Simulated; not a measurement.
# F6KYCs2, r2SCAN: a self-consistent calculation at fixed positions

Program: an electronic-structure code (development build), plane waves with its own PAW datasets. The cell is strained, with displaced atoms. It was generated, and needn't be a real material.

## Input

Lengths are in Å, energies in eV and positions fractional. Keys for the starting density, mixing and convergence are left out.

```yaml
crystal:
  lattice:
    - [0.038715, 4.919835, 4.861021]
    - [4.847256, 0.032422, 4.867314]
    - [4.90471, 4.983582, -0.025032]
  atoms:
    - { symbol: F, position: [0.755352, 0.24632, 0.245478] }
    - { symbol: F, position: [0.214945, 0.741325, 0.244747] }
    - { symbol: F, position: [0.252881, 0.740442, 0.756365] }
    - { symbol: F, position: [0.788144, 0.225354, 0.771927] }
    - { symbol: F, position: [0.211487, 0.239908, 0.796978] }
    - { symbol: F, position: [0.753367, 0.78051, 0.243072] }
    - { symbol: K, position: [0.547973, 0.469438, 0.487424] }
    - { symbol: "Y", position: [0.02154, 0.038436, 0.974151] }
    - { symbol: Cs, position: [0.256797, 0.239694, 0.258161] }
    - { symbol: Cs, position: [0.733874, 0.729682, 0.730819] }
kpoints:
  mp_grid: { grid: [3, 3, 3], shift: [0.5, 0.5, 0.0] }
magnetization:
  spin_polarized: false
scf:
  occupations: { method: fermi_dirac, width: 0.1352 }
  lower_state_search: "off"
hamiltonian:
  pseudopotentials: { kind: paw }
  xc: r2scan
basis:
  ecutwfc: 500
```

## Result

- Free energy: -21649.3399 eV per cell, -2164.9340 eV per atom (its zero depends on the PAW datasets)
- Energy extrapolated to zero smearing: -21649.3399 eV per cell
- Valence electrons: 80
- k-points at the start of the run: 14
- Spin: not polarised

Electrons near each atom are the smooth valence density's integral over a sphere (radii in Å: F 0.96, K 1.40, Y 1.40, Cs 1.40). The spheres may overlap, only waves up to 11 Å⁻¹ are summed, and the values aren't ionic charges.

| Atom | Electrons |
|---|---|
| F 1 | 6.72 |
| F 2 | 6.69 |
| F 3 | 6.68 |
| F 4 | 6.73 |
| F 5 | 6.80 |
| F 6 | 6.69 |
| K 7 | 7.92 |
| Y 8 | 9.01 |
| Cs 9 | 6.66 |
| Cs 10 | 6.67 |

Long-wave Fourier components of the smooth valence density, as its integral over the cell times exp(-iG·r), in electrons:

| h k l | d, Å | Re | Im |
|---|---|---|---|
| 0 0 1 | 5.702 | 3.61 | 0.22 |
| 1 1 1 | 5.663 | 7.91 | -0.94 |
| 0 1 0 | 5.613 | 2.52 | -3.18 |
| 1 0 0 | 5.604 | 5.19 | 1.25 |
| 1 0 1 | 4.935 | 17.1 | -1.87 |
| 1 1 0 | 4.877 | 16.3 | -4.06 |
| 0 1 1 | 4.856 | 16.0 | -2.51 |
| 1 1 2 | 3.496 | 7.61 | -0.98 |
| 0 1 -1 | 3.480 | 7.78 | -3.21 |
| 2 1 1 | 3.458 | 8.15 | -3.40 |
| 1 0 -1 | 3.447 | 7.46 | -5.81 |
| 1 2 1 | 3.434 | 6.24 | 2.94 |
| 1 -1 0 | 3.428 | 6.94 | 1.65 |
| 1 0 2 | 2.991 | 0.15 | 2.00 |

This state isn't known to be the ground state.
